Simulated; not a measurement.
# BiSe, BLYP: a self-consistent calculation at fixed positions

Program: an electronic-structure code (development build), plane waves with its own PAW datasets. The cell is a known structure type with other elements put in, at an estimated volume. It was generated, and needn't be a real material.

## Input

Lengths are in Å, energies in eV and positions fractional. Keys for the starting density, mixing and convergence are left out.

```yaml
crystal:
  lattice:
    - [0.0, 3.3099, 3.3099]
    - [3.3099, 0.0, 3.3099]
    - [3.3099, 3.3099, 0.0]
  atoms:
    - { symbol: Bi, position: [0.25, 0.25, 0.25] }
    - { symbol: Se, position: [0.0, 0.0, 0.0] }
kpoints:
  mp_grid: { grid: [5, 5, 5], shift: [0.0, 0.0, 0.0] }
magnetization:
  spin_polarized: false
scf:
  occupations: { method: gaussian, width: 0.1282 }
  lower_state_search: "off"
hamiltonian:
  pseudopotentials: { kind: paw }
  xc: blyp
basis:
  ecutwfc: 420
```

## Result

- Free energy: -17905.3768 eV per cell, -8952.6884 eV per atom (its zero depends on the PAW datasets)
- Energy extrapolated to zero smearing: -17905.3691 eV per cell
- Valence electrons: 31
- k-points at the start of the run: 10
- Spin: not polarised

Electrons near each atom are the smooth valence density's integral over a sphere (radii in Å: Bi 1.40, Se 1.40). The spheres may overlap, only waves up to 11 Å⁻¹ are summed, and the values aren't ionic charges.

| Atom | Electrons |
|---|---|
| Bi 1 | 12.71 |
| Se 2 | 14.96 |

Long-wave Fourier components of the smooth valence density, as its integral over the cell times exp(-iG·r), in electrons:

| h k l | d, Å | Re | Im |
|---|---|---|---|
| 0 0 1 | 3.822 | 12.4 | -9.75 |
| 0 1 0 | 3.822 | 12.4 | -9.75 |
| 1 0 0 | 3.822 | 12.4 | -9.75 |
| 1 1 1 | 3.822 | 12.4 | 9.75 |
| 0 1 1 | 3.310 | 2.89 | 0.00 |
| 1 0 1 | 3.310 | 2.89 | 0.00 |
| 1 1 0 | 3.310 | 2.89 | 0.00 |
| 0 1 -1 | 2.341 | 14.8 | 0.00 |
| 1 0 -1 | 2.341 | 14.8 | 0.00 |
| 1 1 2 | 2.341 | 14.8 | 0.00 |
| 1 -1 0 | 2.341 | 14.8 | 0.00 |
| 1 2 1 | 2.341 | 14.8 | 0.00 |
| 2 1 1 | 2.341 | 14.8 | 0.00 |
| 0 1 2 | 1.996 | 7.75 | 4.37 |

This state isn't known to be the ground state.
